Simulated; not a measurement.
# ReCaBa2O6, PBEsol +U: a self-consistent calculation at fixed positions

Program: an electronic-structure code (development build), plane waves with its own PAW datasets. The cell is a known structure type with other elements put in, at an estimated volume. It was generated, and needn't be a real material.

## Input

Lengths are in Å, energies in eV and positions fractional. Keys for the starting density, mixing and convergence are left out.

```yaml
crystal:
  lattice:
    - [0.0, 4.23514375, 4.23514375]
    - [4.23514375, 0.0, 4.23514375]
    - [4.23514375, 4.23514375, 0.0]
  atoms:
    - { symbol: Re, position: [0.0, 0.0, 0.0], spin: 1.0 }
    - { symbol: Ca, position: [0.5, 0.5, 0.5] }
    - { symbol: Ba, position: [0.25, 0.25, 0.25] }
    - { symbol: Ba, position: [0.75, 0.75, 0.75] }
    - { symbol: O, position: [0.769176224, 0.230823776, 0.230823776] }
    - { symbol: O, position: [0.230823776, 0.769176224, 0.769176224] }
    - { symbol: O, position: [0.230823776, 0.769176224, 0.230823776] }
    - { symbol: O, position: [0.769176224, 0.230823776, 0.769176224] }
    - { symbol: O, position: [0.230823776, 0.230823776, 0.769176224] }
    - { symbol: O, position: [0.769176224, 0.769176224, 0.230823776] }
kpoints:
  mp_grid: { grid: [4, 4, 4], shift: [0.0, 0.0, 0.0] }
magnetization:
  spin_polarized: true
scf:
  occupations: { method: fermi_dirac }
hamiltonian:
  pseudopotentials: { kind: paw }
  xc: pbesol
  hubbard:
    projectors: all-electron-ortho-atomic
    sites: [{ species: Re, l: d, u_eff: 2.33 }]
basis:
  ecutwfc: 420
```

## Result

- Free energy: -27629.1948 eV per cell, -2762.9195 eV per atom (its zero depends on the PAW datasets)
- Energy extrapolated to zero smearing: -27629.1413 eV per cell
- Valence electrons: 81
- k-points at the start of the run: 8
- Spin: collinear
- Total spin moment of the cell: about 1.0 μB

Electrons near each atom are the smooth valence density's integral over a sphere (radii in Å: Re 1.40, Ca 1.40, Ba 1.40, O 0.95). The spheres may overlap, only waves up to 11 Å⁻¹ are summed, and the values aren't ionic charges. The spin moments are the program's own, from other spheres that don't overlap.

| Atom | Electrons | Spin moment, μB |
|---|---|---|
| Re 1 | 14.37 | 0.50 |
| Ca 2 | 8.80 | 0.01 |
| Ba 3 | 7.33 | 0.01 |
| Ba 4 | 7.33 | 0.01 |
| O 5 | 5.66 | 0.00 |
| O 6 | 5.66 | 0.00 |
| O 7 | 5.66 | 0.00 |
| O 8 | 5.66 | 0.00 |
| O 9 | 5.66 | 0.00 |
| O 10 | 5.66 | 0.00 |

Eigenvalues of the Hubbard occupation matrices (spin up; spin down):

- Re 1 5d: 0.44 0.44 0.64 0.64 0.64; 0.37 0.37 0.37 0.42 0.42

Long-wave Fourier components of the smooth valence density, as the integral over the cell of the density times exp(-iG·r), in electrons:

| h k l | d, Å | Re | Im |
|---|---|---|---|
| 0 0 1 | 4.890 | 7.63 | 0.00 |
| 0 1 0 | 4.890 | 7.63 | 0.00 |
| 1 0 0 | 4.890 | 7.63 | 0.00 |
| 1 1 1 | 4.890 | 7.63 | 0.00 |
| 0 1 1 | 4.235 | 17.5 | 0.00 |
| 1 0 1 | 4.235 | 17.5 | 0.00 |
| 1 1 0 | 4.235 | 17.5 | 0.00 |
| 0 1 -1 | 2.995 | 11.9 | 0.00 |
| 1 0 -1 | 2.995 | 11.9 | 0.00 |
| 1 1 2 | 2.995 | 11.9 | 0.00 |
| 1 2 1 | 2.995 | 11.9 | 0.00 |
| 1 -1 0 | 2.995 | 11.9 | 0.00 |
| 2 1 1 | 2.995 | 11.9 | 0.00 |
| 0 1 2 | 2.554 | 0.81 | 0.00 |

This state isn't known to be the ground state.
